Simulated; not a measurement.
# NSiC2H7, PBE: a self-consistent calculation at fixed positions

Program: an electronic-structure code (development build), plane waves with its own PAW datasets. The system is an isolated atom, molecule or cluster in a periodic box.

## Input

Lengths are in Å, energies in eV and positions fractional. Keys for the starting density, mixing and convergence are left out.

```yaml
crystal:
  lattice:
    - [15.224339, 0.0, 0.0]
    - [0.0, 16.790224, 0.0]
    - [0.0, 0.0, 14.97807]
  atoms:
    - { symbol: "N", position: [0.486208932, 0.570838697, 0.542168954] }
    - { symbol: Si, position: [0.490399311, 0.491254629, 0.459475552] }
    - { symbol: C, position: [0.557491036, 0.606645841, 0.561960138] }
    - { symbol: C, position: [0.454661364, 0.396364068, 0.513687804] }
    - { symbol: H, position: [0.433007388, 0.507312691, 0.387965993] }
    - { symbol: H, position: [0.577553032, 0.480708892, 0.428966029] }
    - { symbol: H, position: [0.550599721, 0.653906825, 0.612034007] }
    - { symbol: H, position: [0.618309754, 0.587553964, 0.54105232] }
    - { symbol: H, position: [0.48414741, 0.346093175, 0.484503137] }
    - { symbol: H, position: [0.381690246, 0.389684068, 0.509773766] }
    - { symbol: H, position: [0.469736626, 0.396487654, 0.583239753] }
kpoints:
  mp_grid: { grid: [1, 1, 1], shift: [0.0, 0.0, 0.0] }
magnetization:
  spin_polarized: false
scf:
  occupations: { method: fixed }
  lower_state_search: "off"
hamiltonian:
  pseudopotentials: { kind: paw }
  xc: pbe
basis:
  ecutwfc: 420
```

## Result

- Free energy: -1633.0691 eV per cell, -148.4608 eV per atom (its zero depends on the PAW datasets)
- Valence electrons: 24
- k-points at the start of the run: 1
- Spin: not polarised

Electrons near each atom are the smooth valence density's integral over a sphere (radii in Å: N 1.02, Si 1.40, C 1.06, H 0.66). The spheres may overlap, only waves up to 11 Å⁻¹ are summed, and the values aren't ionic charges.

| Atom | Electrons |
|---|---|
| N 1 | 5.27 |
| Si 2 | 4.50 |
| C 3 | 4.82 |
| C 4 | 4.57 |
| H 5 | 0.78 |
| H 6 | 0.78 |
| H 7 | 0.87 |
| H 8 | 0.96 |
| H 9 | 0.91 |
| H 10 | 0.83 |
| H 11 | 0.89 |

Long-wave Fourier components of the smooth valence density, as its integral over the cell times exp(-iG·r), in electrons:

| h k l | d, Å | Re | Im |
|---|---|---|---|
| 0 1 0 | 16.790 | -20.0 | 1.22 |
| 1 0 0 | 15.224 | -22.2 | -0.39 |
| 0 0 1 | 14.978 | -22.1 | 2.43 |
| 1 1 0 | 11.278 | 16.1 | -0.76 |
| 1 -1 0 | 11.278 | 20.9 | 1.53 |
| 0 1 1 | 11.177 | 16.7 | -2.39 |
| 0 1 -1 | 11.177 | 20.1 | 0.70 |
| 1 0 1 | 10.677 | 19.8 | -1.83 |
| 1 0 -1 | 10.677 | 21.1 | 2.76 |
| 1 1 1 | 9.010 | -12.8 | 1.22 |
| 1 1 -1 | 9.010 | -16.8 | -0.43 |
| 1 -1 1 | 9.010 | -20.4 | 0.91 |
| 1 -1 -1 | 9.010 | -18.1 | -3.32 |
| 0 2 0 | 8.395 | 10.3 | -2.26 |

This state isn't known to be the ground state.
